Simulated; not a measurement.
# O3VSr, a composed functional: a self-consistent calculation at fixed positions

Program: an electronic-structure code (development build), plane waves with its own PAW datasets. The cell is a known structure type with other elements put in, at an estimated volume. It was generated, and needn't be a real material.

## Input

Lengths are in Å, energies in eV and positions fractional. Keys for the starting density, mixing and convergence are left out.

```yaml
crystal:
  lattice:
    - [3.997144, 0.0, 0.0]
    - [0.0, 3.997144, 0.0]
    - [0.0, 0.0, 3.997144]
  atoms:
    - { symbol: O, position: [0.5, 0.5, 0.0] }
    - { symbol: O, position: [0.0, 0.5, 0.5] }
    - { symbol: O, position: [0.5, 0.0, 0.5] }
    - { symbol: V, position: [0.5, 0.5, 0.5] }
    - { symbol: Sr, position: [0.0, 0.0, 0.0] }
kpoints:
  mp_grid: { grid: [3, 3, 3], shift: [0, 0, 0] }
magnetization:
  spin_polarized: false
scf:
  occupations: { method: fermi_dirac }
hamiltonian:
  pseudopotentials: { kind: paw }
  xc:
    exchange: hjs_pbesol
    correlation: pbesol
    exx: { coeff: 0.233, omega: 0.184 }
basis:
  ecutwfc: 420
```

## Result

The hybrid ran on the mesh above. Its free energy and density were then corrected to a 5×5×5 mesh, by adding the change that a PBEsol run showed between the two meshes.

- Free energy: -8092.6845 eV per cell, -1618.5369 eV per atom (its zero depends on the PAW datasets)
- Valence electrons: 41
- k-points at the start of the run: 4
- Spin: not polarised

Electrons near each atom are the smooth valence density's integral over a sphere (radii in Å: O 0.95, V 1.40, Sr 1.40). The spheres may overlap, only waves up to 11 Å⁻¹ are summed, and the values aren't ionic charges.

| Atom | Electrons |
|---|---|
| O 1 | 5.67 |
| O 2 | 5.67 |
| O 3 | 5.67 |
| V 4 | 12.75 |
| Sr 5 | 7.98 |

Long-wave Fourier components of the smooth valence density, as its integral over the cell times exp(-iG·r), in electrons:

| h k l | d, Å | Re | Im |
|---|---|---|---|
| 0 0 1 | 3.997 | -8.67 | 0.00 |
| 0 1 0 | 3.997 | -8.67 | 0.00 |
| 1 0 0 | 3.997 | -8.67 | 0.00 |
| 0 1 1 | 2.826 | 7.69 | 0.00 |
| 0 1 -1 | 2.826 | 7.69 | 0.00 |
| 1 0 1 | 2.826 | 7.69 | 0.00 |
| 1 0 -1 | 2.826 | 7.69 | 0.00 |
| 1 1 0 | 2.826 | 7.69 | 0.00 |
| 1 -1 0 | 2.826 | 7.69 | 0.00 |
| 1 1 1 | 2.308 | 7.43 | 0.00 |
| 1 1 -1 | 2.308 | 7.43 | 0.00 |
| 1 -1 1 | 2.308 | 7.43 | 0.00 |
| 1 -1 -1 | 2.308 | 7.43 | 0.00 |
| 0 0 2 | 1.999 | 16.8 | 0.00 |

This state isn't known to be the ground state.
